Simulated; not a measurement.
# Rb2Br6V2, LDA with spin-orbit coupling: a self-consistent calculation at fixed positions

Program: an electronic-structure code (development build), plane waves with its own PAW datasets. The cell is a known structure type with other elements put in, then strained and with its atoms displaced. It was generated, and needn't be a real material.

## Input

Lengths are in Å, energies in eV and positions fractional. Keys for the starting density, mixing and convergence are left out.

```yaml
crystal:
  lattice:
    - [7.07779, 0.156039, -0.034998]
    - [-3.403761, 6.000448, -0.072618]
    - [-0.029707, -0.088326, 6.072894]
  atoms:
    - { symbol: Rb, position: [0.340808, 0.676696, 0.744546] }
    - { symbol: Rb, position: [0.658348, 0.336804, 0.250268] }
    - { symbol: Br, position: [0.177841, 0.349995, 0.252691] }
    - { symbol: Br, position: [0.83369, 0.169787, 0.732913] }
    - { symbol: Br, position: [0.683877, 0.854893, 0.223479] }
    - { symbol: Br, position: [0.828789, 0.661583, 0.746093] }
    - { symbol: Br, position: [0.172826, 0.836002, 0.250702] }
    - { symbol: Br, position: [0.320765, 0.169443, 0.731292] }
    - { symbol: V, position: [0.996166, 0.000154, 0.992816] }
    - { symbol: V, position: [0.992045, 0.987183, 0.49177] }
kpoints:
  mp_grid: { grid: [3, 3, 3], shift: [0.5, 0.5, 0.5] }
magnetization:
  noncollinear: true
  spin_orbit: true
scf:
  occupations: { method: cold, width: 0.2141 }
hamiltonian:
  pseudopotentials: { kind: paw_fr }
  xc: lda
basis:
  ecutwfc: 420
```

## Result

- Free energy: -28238.6416 eV per cell, -2823.8642 eV per atom (its zero depends on the PAW datasets)
- Energy extrapolated to zero smearing: -28238.5693 eV per cell
- Valence electrons: 86
- k-points at the start of the run: 14
- Spin: spinor wavefunctions, with every site's spin moment under 0.01 μB

Electrons near each atom are the smooth valence density's integral over a sphere (radii in Å: Rb 1.40, Br 1.40, V 1.40). The spheres may overlap, only waves up to 11 Å⁻¹ are summed, and the values aren't ionic charges.

| Atom | Electrons |
|---|---|
| Rb 1 | 7.44 |
| Rb 2 | 7.44 |
| Br 3 | 6.11 |
| Br 4 | 6.16 |
| Br 5 | 6.20 |
| Br 6 | 6.16 |
| Br 7 | 6.16 |
| Br 8 | 6.16 |
| V 9 | 12.23 |
| V 10 | 12.28 |

Long-wave Fourier components of the smooth valence density, as its integral over the cell times exp(-iG·r), in electrons:

| h k l | d, Å | Re | Im |
|---|---|---|---|
| 1 0 0 | 6.232 | 21.2 | 0.65 |
| 0 1 0 | 6.072 | 21.5 | 0.83 |
| 0 0 1 | 6.071 | -0.85 | -0.07 |
| 1 -1 0 | 5.998 | 21.6 | 0.11 |
| 1 0 -1 | 4.399 | -2.32 | 0.52 |
| 0 1 -1 | 4.357 | 2.62 | 0.50 |
| 1 0 1 | 4.300 | 1.73 | 0.77 |
| 1 -1 1 | 4.281 | -2.19 | 1.25 |
| 1 -1 -1 | 4.252 | 2.86 | 1.03 |
| 0 1 1 | 4.232 | -2.23 | 0.39 |
| 1 1 0 | 3.582 | 21.2 | 1.90 |
| 2 -1 0 | 3.536 | 21.0 | 0.91 |
| 1 -2 0 | 3.448 | 20.6 | 0.53 |
| 1 1 -1 | 3.127 | -2.64 | -0.50 |

A later search on this cell and these settings reached a lower state, so the state above isn't the ground state.
